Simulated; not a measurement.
# Mo6Sn2, PBE0: a self-consistent calculation at fixed positions

Program: an electronic-structure code (development build), plane waves with its own PAW datasets. The cell matches entry 1521796 of the Crystallography Open Database, at 1.047 times its volume per atom.

## Input

Lengths are in Å, energies in eV and positions fractional. Keys for the starting density, mixing and convergence are left out.

```yaml
crystal:
  lattice:
    - [5.172392, 0.0, 0.0]
    - [0.0, 5.172392, 0.0]
    - [0.0, 0.0, 5.172392]
  atoms:
    - { symbol: Mo, position: [0.25, 0.0, 0.5] }
    - { symbol: Mo, position: [0.5, 0.75, 0.0] }
    - { symbol: Mo, position: [0.75, 0.0, 0.5] }
    - { symbol: Mo, position: [0.5, 0.25, 0.0] }
    - { symbol: Mo, position: [0.0, 0.5, 0.75] }
    - { symbol: Mo, position: [0.0, 0.5, 0.25] }
    - { symbol: Sn, position: [0.0, 0.0, 0.0] }
    - { symbol: Sn, position: [0.5, 0.5, 0.5] }
kpoints:
  mp_grid: { grid: [2, 2, 2], shift: [0, 0, 0] }
magnetization:
  spin_polarized: false
scf:
  occupations: { method: fermi_dirac }
hamiltonian:
  pseudopotentials: { kind: paw }
  xc: pbe0
basis:
  ecutwfc: 420
```

## Result

The hybrid ran on the mesh above. Its free energy and density were then corrected to a 4×4×4 mesh, by adding the change that a PBE run showed between the two meshes.

- Free energy: -41799.8114 eV per cell, -5224.9764 eV per atom (its zero depends on the PAW datasets)
- Valence electrons: 112
- k-points at the start of the run: 4
- Spin: not polarised

Electrons near each atom are the smooth valence density's integral over a sphere (radii in Å: Mo 1.40, Sn 1.40). The spheres may overlap, only waves up to 11 Å⁻¹ are summed, and the values aren't ionic charges.

| Atom | Electrons |
|---|---|
| Mo 1 | 12.65 |
| Mo 2 | 12.65 |
| Mo 3 | 12.65 |
| Mo 4 | 12.65 |
| Mo 5 | 12.65 |
| Mo 6 | 12.65 |
| Sn 7 | 12.59 |
| Sn 8 | 12.59 |

Long-wave Fourier components of the smooth valence density, as its integral over the cell times exp(-iG·r), in electrons:

| h k l | d, Å | Re | Im |
|---|---|---|---|
| 0 1 1 | 3.657 | 0.53 | 0.00 |
| 0 1 -1 | 3.657 | 0.53 | 0.00 |
| 1 0 1 | 3.657 | 0.53 | 0.00 |
| 1 0 -1 | 3.657 | 0.53 | 0.00 |
| 1 1 0 | 3.657 | 0.53 | 0.00 |
| 1 -1 0 | 3.657 | 0.53 | 0.00 |
| 0 0 2 | 2.586 | 27.1 | 0.00 |
| 0 2 0 | 2.586 | 27.1 | 0.00 |
| 2 0 0 | 2.586 | 27.1 | 0.00 |
| 0 1 2 | 2.313 | 21.8 | 0.00 |
| 0 1 -2 | 2.313 | 21.8 | 0.00 |
| 0 2 1 | 2.313 | -21.8 | 0.00 |
| 0 2 -1 | 2.313 | -21.8 | 0.00 |
| 1 0 2 | 2.313 | -21.8 | 0.00 |

This state isn't known to be the ground state.
